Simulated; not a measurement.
# Mg2Mn2Ge2O2S2Ir2Cu2, PBE: a self-consistent calculation at fixed positions

Program: an electronic-structure code (development build), plane waves with its own PAW datasets. The cell is a stack of two films. It was generated, and needn't be a real material.

## Input

Lengths are in Å, energies in eV and positions fractional. Keys for the starting density, mixing and convergence are left out.

```yaml
crystal:
  lattice:
    - [3.844058, -0.070637, -0.081869]
    - [-0.132926, 7.216229, -0.002702]
    - [-0.184404, -0.003234, 8.594308]
  atoms:
    - { symbol: Mg, position: [0.273576, 0.556482, 0.338445] }
    - { symbol: Mg, position: [0.805421, 0.233772, 0.1132] }
    - { symbol: Mn, position: [0.780301, 0.390721, 0.333449] }
    - { symbol: Mn, position: [0.300747, 0.3906, 0.112829] }
    - { symbol: Ge, position: [0.299581, 0.133932, 0.332119] }
    - { symbol: Ge, position: [0.78861, 0.64698, 0.118799] }
    - { symbol: O, position: [0.406781, 0.476298, 0.831278] }
    - { symbol: O, position: [0.936034, 0.469623, 0.600047] }
    - { symbol: S, position: [0.92219, 0.138144, 0.836412] }
    - { symbol: S, position: [0.429585, 0.813206, 0.611295] }
    - { symbol: Ir, position: [0.91727, 0.622626, 0.833028] }
    - { symbol: Ir, position: [0.410016, 0.333826, 0.61173] }
    - { symbol: Cu, position: [0.421887, 0.978823, 0.828974] }
    - { symbol: Cu, position: [0.909177, 0.960494, 0.607328] }
kpoints:
  mp_grid: { grid: [5, 3, 2], shift: [0.0, 0.0, 0.5] }
magnetization:
  spin_polarized: false
scf:
  occupations: { method: fermi_dirac }
  lower_state_search: "off"
hamiltonian:
  pseudopotentials: { kind: paw }
  xc: pbe
basis:
  ecutwfc: 420
```

## Result

- Free energy: -60282.3362 eV per cell, -4305.8812 eV per atom (its zero depends on the PAW datasets)
- Energy extrapolated to zero smearing: -60282.0710 eV per cell
- Valence electrons: 174
- k-points at the start of the run: 15
- Spin: not polarised

Electrons near each atom are the smooth valence density's integral over a sphere (radii in Å: Mg 1.40, Mn 1.40, Ge 1.40, O 0.95, S 1.32, Ir 1.40, Cu 1.40). The spheres may overlap, only waves up to 11 Å⁻¹ are summed, and the values aren't ionic charges.

| Atom | Electrons |
|---|---|
| Mg 1 | 9.51 |
| Mg 2 | 9.66 |
| Mn 3 | 14.80 |
| Mn 4 | 14.74 |
| Ge 5 | 12.82 |
| Ge 6 | 12.92 |
| O 7 | 5.51 |
| O 8 | 5.51 |
| S 9 | 5.41 |
| S 10 | 5.48 |
| Ir 11 | 15.63 |
| Ir 12 | 15.70 |
| Cu 13 | 18.79 |
| Cu 14 | 18.79 |

Long-wave Fourier components of the smooth valence density, as its integral over the cell times exp(-iG·r), in electrons:

| h k l | d, Å | Re | Im |
|---|---|---|---|
| 0 0 1 | 8.588 | -3.92 | 11.7 |
| 0 1 0 | 7.213 | -17.7 | -19.9 |
| 0 1 -1 | 5.529 | 11.2 | -19.2 |
| 0 1 1 | 5.518 | -30.9 | 36.8 |
| 0 0 2 | 4.294 | -23.7 | -8.59 |
| 1 0 0 | 3.840 | -0.68 | 0.20 |
| 0 1 -2 | 3.693 | 5.94 | -3.28 |
| 0 1 2 | 3.687 | -4.54 | 5.36 |
| 0 2 0 | 3.606 | 28.3 | 7.81 |
| 1 0 -1 | 3.562 | -3.84 | 5.58 |
| 1 0 1 | 3.451 | -3.75 | 3.35 |
| 1 -1 0 | 3.442 | 9.42 | -17.8 |
| 1 1 0 | 3.339 | -17.1 | 9.29 |
| 0 2 -1 | 3.327 | 1.04 | -40.3 |

This state isn't known to be the ground state.
